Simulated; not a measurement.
# Sn9Rh9Tm9, LDA: a self-consistent calculation at fixed positions

Program: an electronic-structure code (development build), plane waves with its own PAW datasets. The cell is a slab in vacuum. It was generated, and needn't be a real material.

## Input

Lengths are in Å, energies in eV and positions fractional. Keys for the starting density, mixing and convergence are left out.

```yaml
crystal:
  lattice:
    - [3.731757, 0.0, 0.0]
    - [-0.092424, 12.986125, 0.0]
    - [0.0, 0.0, 27.92667195]
  atoms:
    - { symbol: Sn, position: [0.503782, 0.855382, 0.32104168] }
    - { symbol: Sn, position: [0.477458, 0.353005, 0.46244207] }
    - { symbol: Sn, position: [0.477449, 0.852509, 0.60136193] }
    - { symbol: Sn, position: [0.492629, 0.480104, 0.34956175] }
    - { symbol: Sn, position: [0.494894, 0.985852, 0.49262724] }
    - { symbol: Sn, position: [0.463835, 0.480536, 0.63113975] }
    - { symbol: Sn, position: [0.483498, 0.220602, 0.35001548] }
    - { symbol: Sn, position: [0.471134, 0.724657, 0.48979999] }
    - { symbol: Sn, position: [0.483784, 0.218733, 0.63116543] }
    - { symbol: Rh, position: [0.498002, 0.68773, 0.38699804] }
    - { symbol: Rh, position: [0.487286, 0.181838, 0.52789976] }
    - { symbol: Rh, position: [0.469244, 0.689331, 0.66708215] }
    - { symbol: Rh, position: [0.493796, 0.020116, 0.38715] }
    - { symbol: Rh, position: [0.491608, 0.520843, 0.52779061] }
    - { symbol: Rh, position: [0.471597, 0.020157, 0.66698941] }
    - { symbol: Tm, position: [0.986505, 0.856123, 0.41486391] }
    - { symbol: Tm, position: [0.985794, 0.347594, 0.55562937] }
    - { symbol: Tm, position: [0.984776, 0.854394, 0.69563147] }
    - { symbol: Tm, position: [0.986442, 0.651276, 0.30486934] }
    - { symbol: Tm, position: [0.993558, 0.148429, 0.44325771] }
    - { symbol: Tm, position: [0.972476, 0.651273, 0.58484502] }
    - { symbol: Tm, position: [0.992196, 0.053505, 0.30436853] }
    - { symbol: Tm, position: [0.004744, 0.552002, 0.44377422] }
    - { symbol: Tm, position: [0.965905, 0.059221, 0.58488639] }
    - { symbol: Rh, position: [0.991334, 0.351886, 0.38757377] }
    - { symbol: Rh, position: [0.983908, 0.852346, 0.5298966] }
    - { symbol: Rh, position: [0.969801, 0.351035, 0.66805881] }
kpoints:
  mp_grid: { grid: [5, 2, 1], shift: [0.5, 0.0, 0.0] }
magnetization:
  spin_polarized: false
scf:
  occupations: { method: gaussian, width: 0.0728 }
  lower_state_search: "off"
hamiltonian:
  pseudopotentials: { kind: paw }
  xc: lda
efield:
  axis: 3
  dipole_correction: true
basis:
  ecutwfc: 420
```

## Result

- Free energy: -223571.8057 eV per cell, -8280.4372 eV per atom (its zero depends on the PAW datasets)
- Energy extrapolated to zero smearing: -223571.5604 eV per cell
- Valence electrons: 486
- k-points at the start of the run: 6
- Spin: not polarised

Electrons near each atom are the smooth valence density's integral over a sphere (radii in Å: Sn 1.40, Rh 1.40, Tm 1.40). The spheres may overlap, only waves up to 11 Å⁻¹ are summed, and the values aren't ionic charges.

| Atom | Electrons |
|---|---|
| Sn 1 | 12.35 |
| Sn 2 | 12.37 |
| Sn 3 | 12.38 |
| Sn 4 | 12.32 |
| Sn 5 | 12.40 |
| Sn 6 | 12.32 |
| Sn 7 | 12.34 |
| Sn 8 | 12.37 |
| Sn 9 | 12.36 |
| Rh 10 | 16.21 |
| Rh 11 | 16.26 |
| Rh 12 | 16.06 |
| Rh 13 | 16.25 |
| Rh 14 | 16.21 |
| Rh 15 | 16.08 |
| Tm 16 | 20.96 |
| Tm 17 | 20.95 |
| Tm 18 | 20.90 |
| Tm 19 | 20.89 |
| Tm 20 | 20.96 |
| Tm 21 | 20.95 |
| Tm 22 | 20.91 |
| Tm 23 | 20.94 |
| Tm 24 | 20.98 |
| Rh 25 | 16.33 |
| Rh 26 | 16.39 |
| Rh 27 | 16.11 |

Long-wave Fourier components of the smooth valence density, as the integral over the cell of the density times exp(-iG·r), in electrons:

| h k l | d, Å | Re | Im |
|---|---|---|---|
| 0 0 1 | 27.927 | -354 | -9.06 |
| 0 0 2 | 13.963 | 84.7 | 3.88 |
| 0 1 0 | 12.986 | 21.6 | 22.7 |
| 0 1 1 | 11.775 | -6.84 | -4.38 |
| 0 1 -1 | 11.775 | -7.12 | -5.25 |
| 0 1 2 | 9.509 | -18.4 | -22.3 |
| 0 1 -2 | 9.509 | -14.4 | -23.7 |
| 0 0 3 | 9.309 | 85.4 | 7.38 |
| 0 1 3 | 7.566 | 20.8 | 18.4 |
| 0 1 -3 | 7.566 | 12.2 | 23.5 |
| 0 0 4 | 6.982 | -69.5 | -8.02 |
| 0 2 0 | 6.493 | 2.27 | -9.01 |
| 0 2 1 | 6.324 | -34.7 | -5.11 |
| 0 2 -1 | 6.324 | 31.9 | 18.3 |

This state isn't known to be the ground state. Spin polarisation was switched off, and a magnetic state may lie much lower.
